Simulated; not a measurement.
# Cl4F12, a composed functional: a self-consistent calculation at fixed positions

Program: an electronic-structure code (development build), plane waves with its own PAW datasets. The cell is a slab in vacuum. It was generated, and needn't be a real material.

## Input

Lengths are in Å, energies in eV and positions fractional. Keys for the starting density, mixing and convergence are left out.

```yaml
crystal:
  lattice:
    - [4.497448, 0.0, 0.0]
    - [0.044946, 8.782972, 0.0]
    - [0.0, 0.0, 18.853203]
  atoms:
    - { symbol: Cl, position: [0.392968, 0.151265, 0.035537] }
    - { symbol: Cl, position: [0.86547, 0.340436, 0.200147] }
    - { symbol: Cl, position: [0.118514, 0.65464, 0.031903] }
    - { symbol: Cl, position: [0.620242, 0.842934, 0.200347] }
    - { symbol: F, position: [0.102887, 0.043837, 0.031867] }
    - { symbol: F, position: [0.617409, 0.453892, 0.201939] }
    - { symbol: F, position: [0.410041, 0.544116, 0.036099] }
    - { symbol: F, position: [0.879578, 0.959601, 0.193217] }
    - { symbol: F, position: [0.368794, 0.15704, 0.123173] }
    - { symbol: F, position: [0.857958, 0.357461, 0.103758] }
    - { symbol: F, position: [0.140604, 0.657891, 0.262025] }
    - { symbol: F, position: [0.643045, 0.840835, 0.291038] }
    - { symbol: F, position: [0.620563, 0.848328, 0.106914] }
    - { symbol: F, position: [0.12719, 0.648701, 0.123714] }
    - { symbol: F, position: [0.855932, 0.35188, 0.287131] }
    - { symbol: F, position: [0.361377, 0.151788, 0.267856] }
kpoints:
  mp_grid: { grid: [4, 2, 1], shift: [0.0, 0.0, 0.0] }
magnetization:
  spin_polarized: false
scf:
  occupations: { method: fermi_dirac, width: 0.0433 }
  lower_state_search: "off"
hamiltonian:
  pseudopotentials: { kind: paw }
  xc: { exchange: { rpbe: 0.52, b88: 0.48 }, correlation: pbesol }
basis:
  ecutwfc: 420
```

## Result

- Free energy: -14053.8583 eV per cell, -878.3661 eV per atom (its zero depends on the PAW datasets)
- Energy extrapolated to zero smearing: -14053.7927 eV per cell
- Valence electrons: 112
- k-points at the start of the run: 6
- Spin: not polarised

Electrons near each atom are the smooth valence density's integral over a sphere (radii in Å: Cl 1.28, F 0.96). The spheres may overlap, only waves up to 11 Å⁻¹ are summed, and the values aren't ionic charges.

| Atom | Electrons |
|---|---|
| Cl 1 | 6.85 |
| Cl 2 | 7.59 |
| Cl 3 | 6.65 |
| Cl 4 | 7.17 |
| F 5 | 6.71 |
| F 6 | 6.86 |
| F 7 | 6.69 |
| F 8 | 6.77 |
| F 9 | 6.65 |
| F 10 | 6.66 |
| F 11 | 6.43 |
| F 12 | 6.63 |
| F 13 | 6.70 |
| F 14 | 6.60 |
| F 15 | 6.70 |
| F 16 | 6.43 |

Long-wave Fourier components of the smooth valence density, as its integral over the cell times exp(-iG·r), in electrons:

| h k l | d, Å | Re | Im |
|---|---|---|---|
| 0 0 1 | 18.853 | 51.5 | -77.8 |
| 0 0 2 | 9.427 | -19.1 | -44.4 |
| 0 1 0 | 8.783 | -0.55 | 0.31 |
| 0 1 1 | 7.961 | -0.03 | 0.66 |
| 0 1 -1 | 7.961 | -0.39 | -0.48 |
| 0 1 2 | 6.426 | 0.49 | 0.33 |
| 0 1 -2 | 6.426 | 0.45 | -0.43 |
| 0 0 3 | 6.284 | -1.98 | -0.04 |
| 0 1 3 | 5.111 | 0.08 | -0.49 |
| 0 1 -3 | 5.111 | 0.12 | 0.23 |
| 0 0 4 | 4.713 | 16.0 | -17.4 |
| 1 0 0 | 4.497 | -1.45 | 2.14 |
| 0 2 0 | 4.391 | -2.62 | -0.12 |
| 1 0 1 | 4.375 | 10.2 | -7.49 |

This state isn't known to be the ground state.
